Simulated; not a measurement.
# Cl7Ru2Rb3, BLYP with spin-orbit coupling: a self-consistent calculation at fixed positions

Program: an electronic-structure code (development build), plane waves with its own PAW datasets. The cell is a known structure type with other elements put in, at an estimated volume. It was generated, and needn't be a real material.

## Input

Lengths are in Å, energies in eV and positions fractional. Keys for the starting density, mixing and convergence are left out.

```yaml
crystal:
  lattice:
    - [0.0, 4.933452, 0.0]
    - [4.933452, 0.0, 0.0]
    - [2.466726, 2.466726, -12.846515]
  atoms:
    - { symbol: Cl, position: [0.5, 0.5, 0.0] }
    - { symbol: Cl, position: [0.6002, 0.1002, 0.7996] }
    - { symbol: Cl, position: [0.1002, 0.6002, 0.7996] }
    - { symbol: Cl, position: [0.3998, 0.8998, 0.2004] }
    - { symbol: Cl, position: [0.8998, 0.3998, 0.2004] }
    - { symbol: Ru, position: [0.4021, 0.4021, 0.1958] }
    - { symbol: Ru, position: [0.5979, 0.5979, 0.8042] }
    - { symbol: Rb, position: [0.1899, 0.1899, 0.6202] }
    - { symbol: Rb, position: [0.8101, 0.8101, 0.3798] }
    - { symbol: Cl, position: [0.3091, 0.3091, 0.3818] }
    - { symbol: Cl, position: [0.6909, 0.6909, 0.6182] }
    - { symbol: Rb, position: [0.0, 0.0, 0.0] }
kpoints:
  mp_grid: { grid: [4, 4, 2], shift: [0.5, 0.5, 0.5] }
magnetization:
  noncollinear: true
  spin_orbit: true
scf:
  occupations: { method: fermi_dirac }
hamiltonian:
  pseudopotentials: { kind: paw_fr }
  xc: blyp
basis:
  ecutwfc: 420
```

## Result

- Free energy: -29233.7171 eV per cell, -2436.1431 eV per atom (its zero depends on the PAW datasets)
- Energy extrapolated to zero smearing: -29233.5585 eV per cell
- Valence electrons: 108
- k-points at the start of the run: 10
- Spin: spinor wavefunctions, with every site's spin moment under 0.01 μB

Electrons near each atom are the smooth valence density's integral over a sphere (radii in Å: Cl 1.28, Ru 1.40, Rb 1.40). The spheres may overlap, only waves up to 11 Å⁻¹ are summed, and the values aren't ionic charges.

| Atom | Electrons |
|---|---|
| Cl 1 | 6.26 |
| Cl 2 | 6.29 |
| Cl 3 | 6.29 |
| Cl 4 | 6.29 |
| Cl 5 | 6.29 |
| Ru 6 | 14.95 |
| Ru 7 | 14.95 |
| Rb 8 | 7.46 |
| Rb 9 | 7.46 |
| Cl 10 | 6.26 |
| Cl 11 | 6.26 |
| Rb 12 | 7.44 |

Long-wave Fourier components of the smooth valence density, as its integral over the cell times exp(-iG·r), in electrons:

| h k l | d, Å | Re | Im |
|---|---|---|---|
| 0 0 1 | 12.847 | 11.6 | 0.00 |
| 0 0 2 | 6.423 | -26.4 | 0.00 |
| 0 1 0 | 4.845 | -19.3 | 0.00 |
| 0 1 1 | 4.845 | -19.3 | 0.00 |
| 1 0 0 | 4.845 | -19.3 | 0.00 |
| 1 0 1 | 4.845 | -19.3 | 0.00 |
| 0 0 3 | 4.282 | -12.2 | 0.00 |
| 0 1 2 | 4.275 | 5.88 | 0.00 |
| 0 1 -1 | 4.275 | 5.88 | 0.00 |
| 1 0 2 | 4.275 | 5.88 | 0.00 |
| 1 0 -1 | 4.275 | 5.88 | 0.00 |
| 0 1 3 | 3.559 | 23.7 | 0.00 |
| 0 1 -2 | 3.559 | 23.7 | 0.00 |
| 1 0 3 | 3.559 | 23.7 | 0.00 |

A later search on this cell and these settings reached a state 5.6 meV per atom lower, so the state above isn't the ground state.
